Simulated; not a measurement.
# Ni2SrSb2, PBE: a self-consistent calculation at fixed positions

Program: an electronic-structure code (development build), plane waves with its own PAW datasets. The cell is strained, with displaced atoms. It was generated, and needn't be a real material.

## Input

Lengths are in Å, energies in eV and positions fractional. Keys for the starting density, mixing and convergence are left out.

```yaml
crystal:
  lattice:
    - [0.066112, 4.409903, 0.072648]
    - [4.476675, 0.066112, -0.002385]
    - [2.274275, 2.150246, -5.187144]
  atoms:
    - { symbol: Ni, position: [0.742757, 0.18532, 0.487591] }
    - { symbol: Ni, position: [0.252371, 0.745514, 0.486766] }
    - { symbol: Sr, position: [0.014354, 0.030279, 0.961225] }
    - { symbol: Sb, position: [0.34257, 0.346067, 0.255035] }
    - { symbol: Sb, position: [0.640395, 0.566508, 0.750682] }
kpoints:
  mp_grid: { grid: [5, 5, 4], shift: [0.0, 0.0, 0.0] }
magnetization:
  spin_polarized: false
scf:
  occupations: { method: fermi_dirac }
  lower_state_search: "off"
hamiltonian:
  pseudopotentials: { kind: paw }
  xc: pbe
basis:
  ecutwfc: 420
```

## Result

- Free energy: -28194.5438 eV per cell, -5638.9088 eV per atom (its zero depends on the PAW datasets)
- Energy extrapolated to zero smearing: -28194.4948 eV per cell
- Valence electrons: 76
- k-points at the start of the run: 51
- Spin: not polarised

Electrons near each atom are the smooth valence density's integral over a sphere (radii in Å: Ni 1.38, Sr 1.40, Sb 1.40). The spheres may overlap, only waves up to 11 Å⁻¹ are summed, and the values aren't ionic charges.

| Atom | Electrons |
|---|---|
| Ni 1 | 17.65 |
| Ni 2 | 17.64 |
| Sr 3 | 8.11 |
| Sb 4 | 13.39 |
| Sb 5 | 13.38 |

Long-wave Fourier components of the smooth valence density, as the integral over the cell of the density times exp(-iG·r), in electrons:

| h k l | d, Å | Re | Im |
|---|---|---|---|
| 0 0 1 | 5.220 | -25.7 | -0.83 |
| 0 1 1 | 4.116 | -12.6 | -4.88 |
| 0 1 0 | 4.111 | -4.47 | -4.56 |
| 1 0 0 | 4.109 | -7.70 | -1.28 |
| 1 0 1 | 4.012 | -10.4 | 0.41 |
| 1 1 1 | 3.188 | -3.43 | -2.96 |
| 1 -1 0 | 3.094 | -4.85 | 2.10 |
| 1 0 -1 | 2.776 | 18.3 | -0.46 |
| 0 1 2 | 2.750 | 21.0 | 6.03 |
| 1 1 0 | 2.749 | 27.9 | 4.42 |
| 0 1 -1 | 2.745 | 8.97 | 0.67 |
| 1 1 2 | 2.693 | 27.6 | 10.6 |
| 1 -1 -1 | 2.691 | 24.4 | -6.83 |
| 1 0 2 | 2.688 | 12.9 | 1.59 |

This state isn't known to be the ground state. Spin polarisation was switched off, and a magnetic state may lie much lower.
